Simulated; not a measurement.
# KAsF5, a composed functional: a self-consistent calculation at fixed positions

Program: an electronic-structure code (development build), plane waves with its own PAW datasets. The cell is a crystal's, with a point defect. It was generated, and needn't be a real material.

## Input

Lengths are in Å, energies in eV and positions fractional. Keys for the starting density, mixing and convergence are left out.

```yaml
crystal:
  lattice:
    - [3.827502, 2.237194, 2.477274]
    - [-3.725221, 2.095362, 2.44637]
    - [-0.071689, -4.183209, 2.33116]
  atoms:
    - { symbol: K, position: [0.429411, 0.484484, 0.505295] }
    - { symbol: As, position: [0.975651, 0.999607, 0.981788] }
    - { symbol: F, position: [0.299449, 0.231381, 0.91972] }
    - { symbol: F, position: [0.22922, 0.920435, 0.241624] }
    - { symbol: F, position: [0.757608, 0.830127, 0.09726] }
    - { symbol: F, position: [0.113415, 0.738871, 0.807043] }
    - { symbol: F, position: [0.742308, 0.050346, 0.764147] }
kpoints:
  mp_grid: { grid: [4, 4, 4], shift: [0.0, 0.0, 0.0] }
magnetization:
  spin_polarized: false
scf:
  occupations: { method: fermi_dirac }
  lower_state_search: "off"
hamiltonian:
  pseudopotentials: { kind: paw }
  xc: { exchange: r2scan, correlation: pbe }
basis:
  ecutwfc: 500
```

## Result

- Free energy: -10453.8485 eV per cell, -1493.4069 eV per atom (its zero depends on the PAW datasets)
- Energy extrapolated to zero smearing: -10453.7944 eV per cell
- Valence electrons: 59
- k-points at the start of the run: 36
- Spin: not polarised

Electrons near each atom are the smooth valence density's integral over a sphere (radii in Å: K 1.40, As 1.40, F 0.96). The spheres may overlap, only waves up to 11 Å⁻¹ are summed, and the values aren't ionic charges.

| Atom | Electrons |
|---|---|
| K 1 | 7.82 |
| As 2 | 18.64 |
| F 3 | 6.74 |
| F 4 | 6.83 |
| F 5 | 7.08 |
| F 6 | 6.83 |
| F 7 | 7.05 |

Long-wave Fourier components of the smooth valence density, as its integral over the cell times exp(-iG·r), in electrons:

| h k l | d, Å | Re | Im |
|---|---|---|---|
| 1 0 0 | 4.948 | 9.62 | -5.27 |
| 0 1 0 | 4.825 | 20.5 | 5.98 |
| 0 0 1 | 4.679 | 19.3 | 6.88 |
| 1 -1 0 | 3.774 | 18.9 | -0.46 |
| 1 0 -1 | 3.750 | 18.6 | -0.22 |
| 0 1 -1 | 3.631 | 15.1 | 1.95 |
| 1 1 0 | 3.204 | 12.4 | 13.7 |
| 0 1 1 | 3.141 | 23.2 | 1.12 |
| 1 0 1 | 3.132 | 12.8 | 5.46 |
| 1 -1 -1 | 2.972 | 15.8 | 1.48 |
| 1 1 -1 | 2.950 | 11.0 | 1.35 |
| 1 -1 1 | 2.905 | 7.23 | -4.03 |
| 2 0 0 | 2.474 | -6.82 | 2.58 |
| 1 1 1 | 2.417 | -12.6 | 5.81 |

This state isn't known to be the ground state.
